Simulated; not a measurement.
# Nb4P4S4, PBE: a self-consistent calculation at fixed positions

Program: an electronic-structure code (development build), plane waves with its own PAW datasets. The cell is a slab in vacuum. It was generated, and needn't be a real material.

## Input

Lengths are in Å, energies in eV and positions fractional. Keys for the starting density, mixing and convergence are left out.

```yaml
crystal:
  lattice:
    - [4.630153, 0.0, 0.0]
    - [-0.128144, 3.425498, 0.0]
    - [0.0, 0.0, 24.64267679]
  atoms:
    - { symbol: Nb, position: [0.544709, 0.980952, 0.34670885] }
    - { symbol: Nb, position: [0.057916, 0.417027, 0.58704085] }
    - { symbol: Nb, position: [0.061674, 0.408479, 0.46739805] }
    - { symbol: Nb, position: [0.556687, 0.933231, 0.71345195] }
    - { symbol: P, position: [0.287043, 0.473264, 0.28654805] }
    - { symbol: P, position: [0.800147, 0.95, 0.54054736] }
    - { symbol: P, position: [0.843114, 0.431648, 0.29044131] }
    - { symbol: P, position: [0.320114, 0.959886, 0.5299704] }
    - { symbol: S, position: [0.068611, 0.938175, 0.39326815] }
    - { symbol: S, position: [0.555942, 0.452522, 0.63069595] }
    - { symbol: S, position: [0.571919, 0.441513, 0.43053007] }
    - { symbol: S, position: [0.035479, 0.992335, 0.6704719] }
kpoints:
  mp_grid: { grid: [4, 5, 1], shift: [0.0, 0.5, 0.0] }
magnetization:
  spin_polarized: false
scf:
  occupations: { method: fermi_dirac }
hamiltonian:
  pseudopotentials: { kind: paw }
  xc: pbe
basis:
  ecutwfc: 420
```

## Result

- Free energy: -24844.0238 eV per cell, -2070.3353 eV per atom (its zero depends on the PAW datasets)
- Energy extrapolated to zero smearing: -24843.8923 eV per cell
- Valence electrons: 96
- k-points at the start of the run: 11
- Spin: not polarised

Electrons near each atom are the smooth valence density's integral over a sphere (radii in Å: Nb 1.40, P 1.39, S 1.32). The spheres may overlap, only waves up to 11 Å⁻¹ are summed, and the values aren't ionic charges.

| Atom | Electrons |
|---|---|
| Nb 1 | 11.40 |
| Nb 2 | 11.76 |
| Nb 3 | 11.52 |
| Nb 4 | 11.10 |
| P 5 | 4.77 |
| P 6 | 5.11 |
| P 7 | 4.74 |
| P 8 | 5.01 |
| S 9 | 5.53 |
| S 10 | 5.41 |
| S 11 | 5.49 |
| S 12 | 5.43 |

Long-wave Fourier components of the smooth valence density, as its integral over the cell times exp(-iG·r), in electrons:

| h k l | d, Å | Re | Im |
|---|---|---|---|
| 0 0 1 | 24.643 | -62.7 | 1.94 |
| 0 0 2 | 12.321 | 3.26 | -0.23 |
| 0 0 3 | 8.214 | 19.5 | -2.15 |
| 0 0 4 | 6.161 | -3.41 | 0.49 |
| 0 0 5 | 4.928 | -8.92 | 3.10 |
| 1 0 0 | 4.627 | 0.70 | -0.80 |
| 1 0 1 | 4.548 | -9.03 | 4.03 |
| 1 0 -1 | 4.548 | -6.55 | 2.54 |
| 1 0 2 | 4.332 | 17.0 | -13.9 |
| 1 0 -2 | 4.332 | 19.1 | 0.00 |
| 0 0 6 | 4.107 | -0.04 | -1.25 |
| 1 0 3 | 4.031 | -11.9 | 16.2 |
| 1 0 -3 | 4.031 | -18.7 | -4.12 |
| 1 0 4 | 3.700 | 0.72 | -2.66 |

This state isn't known to be the ground state.
